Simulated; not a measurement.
# Ag2Ga2S4, r2SCAN: a self-consistent calculation at fixed positions

Program: an electronic-structure code (development build), plane waves with its own PAW datasets. The cell is a known structure type with other elements put in, at an estimated volume. It was generated, and needn't be a real material.

## Input

Lengths are in Å, energies in eV and positions fractional. Keys for the starting density, mixing and convergence are left out.

```yaml
crystal:
  lattice:
    - [0.0, 5.832807, 0.0]
    - [5.832807, 0.0, 0.0]
    - [2.916403, 2.916403, -5.312317]
  atoms:
    - { symbol: Ag, position: [0.0, 0.0, 0.0] }
    - { symbol: Ag, position: [0.75, 0.25, 0.5] }
    - { symbol: Ga, position: [0.5, 0.5, 0.0] }
    - { symbol: Ga, position: [0.25, 0.75, 0.5] }
    - { symbol: S, position: [0.375, 0.395, 0.75] }
    - { symbol: S, position: [0.605, 0.125, 0.25] }
    - { symbol: S, position: [0.875, 0.855, 0.75] }
    - { symbol: S, position: [0.145, 0.625, 0.25] }
kpoints:
  mp_grid: { grid: [4, 4, 4], shift: [0.0, 0.0, 0.5] }
magnetization:
  spin_polarized: false
scf:
  occupations: { method: fermi_dirac, width: 0.0197 }
  lower_state_search: "off"
hamiltonian:
  pseudopotentials: { kind: paw }
  xc: r2scan
basis:
  ecutwfc: 500
```

## Result

- Free energy: -26416.4004 eV per cell, -3302.0500 eV per atom (its zero depends on the PAW datasets)
- Energy extrapolated to zero smearing: -26416.4004 eV per cell
- Valence electrons: 88
- k-points at the start of the run: 11
- Spin: not polarised

Electrons near each atom are the smooth valence density's integral over a sphere (radii in Å: Ag 1.40, Ga 1.40, S 1.32). The spheres may overlap, only waves up to 11 Å⁻¹ are summed, and the values aren't ionic charges.

| Atom | Electrons |
|---|---|
| Ag 1 | 18.07 |
| Ag 2 | 18.07 |
| Ga 3 | 11.99 |
| Ga 4 | 11.99 |
| S 5 | 5.38 |
| S 6 | 5.38 |
| S 7 | 5.38 |
| S 8 | 5.38 |

Long-wave Fourier components of the smooth valence density, as its integral over the cell times exp(-iG·r), in electrons:

| h k l | d, Å | Re | Im |
|---|---|---|---|
| 0 1 0 | 5.113 | 4.42 | -4.42 |
| 0 1 1 | 5.113 | 4.42 | 4.42 |
| 1 0 0 | 5.113 | 4.42 | 4.42 |
| 1 0 1 | 5.113 | 4.42 | -4.42 |
| 1 1 0 | 3.258 | 45.5 | 11.9 |
| 1 -1 1 | 3.258 | 45.5 | 11.9 |
| 1 -1 -1 | 3.258 | 45.5 | -11.9 |
| 1 1 2 | 3.258 | 45.5 | -11.9 |
| 0 1 2 | 3.027 | 4.25 | -4.25 |
| 0 1 -1 | 3.027 | 4.25 | 4.25 |
| 1 0 2 | 3.027 | 4.25 | 4.25 |
| 1 0 -1 | 3.027 | 4.25 | -4.25 |
| 0 2 1 | 2.916 | 32.8 | 0.00 |
| 2 0 1 | 2.916 | 32.8 | 0.00 |

This state isn't known to be the ground state.
